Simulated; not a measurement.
# Eu4In2Ge4, PBE +U: a self-consistent calculation at fixed positions

Program: an electronic-structure code (development build), plane waves with its own PAW datasets. The cell is a known structure type with other elements put in, at an estimated volume. It was generated, and needn't be a real material.

## Input

Lengths are in Å, energies in eV and positions fractional. Keys for the starting density, mixing and convergence are left out.

```yaml
crystal:
  lattice:
    - [7.50318307, 0.0, 0.0]
    - [0.0, 7.50318307, 0.0]
    - [0.0, 0.0, 4.30171964]
  atoms:
    - { symbol: Eu, position: [0.17773, 0.67773, 0.5] }
    - { symbol: Eu, position: [0.32227, 0.17773, 0.5] }
    - { symbol: Eu, position: [0.82227, 0.32227, 0.5] }
    - { symbol: Eu, position: [0.67773, 0.82227, 0.5] }
    - { symbol: In, position: [0.0, 0.0, 0.0] }
    - { symbol: In, position: [0.5, 0.5, 0.0] }
    - { symbol: Ge, position: [0.37749, 0.87749, 0.0] }
    - { symbol: Ge, position: [0.12251, 0.37749, 0.0] }
    - { symbol: Ge, position: [0.62251, 0.12251, 0.0] }
    - { symbol: Ge, position: [0.87749, 0.62251, 0.0] }
kpoints:
  mp_grid: { grid: [3, 3, 4], shift: [0.5, 0.5, 0.5] }
magnetization:
  spin_polarized: true
scf:
  occupations: { method: fermi_dirac }
hamiltonian:
  pseudopotentials: { kind: paw }
  xc: pbe
  hubbard:
    projectors: all-electron-ortho-atomic
    sites: [{ species: Eu, l: f, u_eff: 6.96 }]
basis:
  ecutwfc: 420
```

## Result

- Free energy: -63445.2253 eV per cell, -6344.5225 eV per atom (its zero depends on the PAW datasets)
- Energy extrapolated to zero smearing: -63445.1376 eV per cell
- Valence electrons: 150
- k-points at the start of the run: 18 (the crystal's symmetry wasn't imposed)
- Spin: collinear
- Total spin moment of the cell: about 0.0 μB

Electrons near each atom are the smooth valence density's integral over a sphere (radii in Å: Eu 1.40, In 1.40, Ge 1.40). The spheres may overlap, only waves up to 11 Å⁻¹ are summed, and the values aren't ionic charges. The spin moments are the program's own, from other spheres that don't overlap.

| Atom | Electrons | Spin moment, μB |
|---|---|---|
| Eu 1 | 14.96 | 6.89 |
| Eu 2 | 14.96 | -6.89 |
| Eu 3 | 14.96 | -6.89 |
| Eu 4 | 14.96 | 6.89 |
| In 5 | 11.43 | 0.00 |
| In 6 | 11.43 | 0.00 |
| Ge 7 | 12.99 | -0.01 |
| Ge 8 | 12.99 | 0.01 |
| Ge 9 | 12.99 | 0.01 |
| Ge 10 | 12.99 | -0.01 |

Long-wave Fourier components of the smooth valence density, as its integral over the cell times exp(-iG·r), in electrons:

| h k l | d, Å | Re | Im |
|---|---|---|---|
| 1 1 0 | 5.306 | -14.6 | 0.00 |
| 1 -1 0 | 5.306 | -14.6 | 0.00 |
| 0 0 1 | 4.302 | 14.8 | 0.00 |
| 0 2 0 | 3.752 | -9.20 | 0.00 |
| 2 0 0 | 3.752 | -9.20 | 0.00 |
| 1 2 0 | 3.356 | -1.50 | 0.00 |
| 1 -2 0 | 3.356 | 1.50 | 0.00 |
| 2 1 0 | 3.356 | 1.50 | 0.00 |
| 2 -1 0 | 3.356 | -1.50 | 0.00 |
| 1 1 1 | 3.341 | 3.57 | 0.00 |
| 1 1 -1 | 3.341 | 3.57 | 0.00 |
| 1 -1 1 | 3.341 | 3.57 | 0.00 |
| 1 -1 -1 | 3.341 | 3.57 | 0.00 |
| 0 2 1 | 2.827 | 38.2 | 0.00 |

This state isn't known to be the ground state.
